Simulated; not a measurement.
# Ca2Cu4O6, PBE +U: a self-consistent calculation at fixed positions

Program: an electronic-structure code (development build), plane waves with its own PAW datasets. The cell matches entry 2002243 of the Crystallography Open Database, at 1.033 times its volume per atom.

## Input

Lengths are in Å, energies in eV and positions fractional. Keys for the starting density, mixing and convergence are left out.

```yaml
crystal:
  lattice:
    - [9.95800041, 0.0, 0.0]
    - [0.0, 4.15506413, 0.0]
    - [0.0, 0.0, 3.50804685]
  atoms:
    - { symbol: Ca, position: [0.25, 0.25, 0.3433], spin: 0.0 }
    - { symbol: Ca, position: [0.75, 0.75, 0.6567], spin: 0.0 }
    - { symbol: Cu, position: [0.084, 0.75, 0.8466], spin: 1.0 }
    - { symbol: Cu, position: [0.416, 0.75, 0.8466], spin: 1.0 }
    - { symbol: Cu, position: [0.584, 0.25, 0.1534], spin: 1.0 }
    - { symbol: Cu, position: [0.916, 0.25, 0.1534], spin: 1.0 }
    - { symbol: O, position: [0.079, 0.25, 0.871], spin: 0.0 }
    - { symbol: O, position: [0.421, 0.25, 0.871], spin: 0.0 }
    - { symbol: O, position: [0.579, 0.75, 0.129], spin: 0.0 }
    - { symbol: O, position: [0.921, 0.75, 0.129], spin: 0.0 }
    - { symbol: O, position: [0.25, 0.75, 0.585], spin: 0.0 }
    - { symbol: O, position: [0.75, 0.25, 0.415], spin: 0.0 }
kpoints:
  mp_grid: { grid: [2, 4, 5], shift: [0.5, 0.5, 0.5] }
magnetization:
  spin_polarized: true
scf:
  occupations: { method: fermi_dirac }
hamiltonian:
  pseudopotentials: { kind: paw }
  xc: pbe
  hubbard: { projectors: atomic, sites: [{ species: Cu, l: d, u_eff: 6.86 }] }
basis:
  ecutwfc: 420
```

## Result

- Free energy: -33535.9758 eV per cell, -2794.6647 eV per atom (its zero depends on the PAW datasets)
- Energy extrapolated to zero smearing: -33535.9551 eV per cell
- Valence electrons: 132
- k-points at the start of the run: 6
- Spin: collinear, with every site's spin moment under 0.01 μB

Electrons near each atom are the smooth valence density's integral over a sphere (radii in Å: Ca 1.40, Cu 1.40, O 0.95). The spheres may overlap, only waves up to 11 Å⁻¹ are summed, and the values aren't ionic charges.

| Atom | Electrons |
|---|---|
| Ca 1 | 8.73 |
| Ca 2 | 8.73 |
| Cu 3 | 19.05 |
| Cu 4 | 19.05 |
| Cu 5 | 19.05 |
| Cu 6 | 19.05 |
| O 7 | 5.59 |
| O 8 | 5.59 |
| O 9 | 5.59 |
| O 10 | 5.59 |
| O 11 | 5.67 |
| O 12 | 5.67 |

Long-wave Fourier components of the smooth valence density, as its integral over the cell times exp(-iG·r), in electrons:

| h k l | d, Å | Re | Im |
|---|---|---|---|
| 2 0 0 | 4.979 | 18.9 | 0.00 |
| 1 1 0 | 3.835 | 19.1 | 0.00 |
| 1 -1 0 | 3.835 | -19.1 | 0.00 |
| 0 0 1 | 3.508 | 33.0 | 0.00 |
| 1 0 1 | 3.309 | 26.2 | 0.00 |
| 1 0 -1 | 3.309 | -26.2 | 0.00 |
| 2 0 1 | 2.868 | 35.9 | 0.00 |
| 2 0 -1 | 2.868 | 35.9 | 0.00 |
| 0 1 1 | 2.680 | -46.0 | 0.00 |
| 0 1 -1 | 2.680 | 46.0 | 0.00 |
| 3 1 0 | 2.593 | 40.0 | 0.00 |
| 3 -1 0 | 2.593 | -40.0 | 0.00 |
| 1 1 1 | 2.588 | 8.82 | 0.00 |
| 1 1 -1 | 2.588 | 8.82 | 0.00 |

This state isn't known to be the ground state.
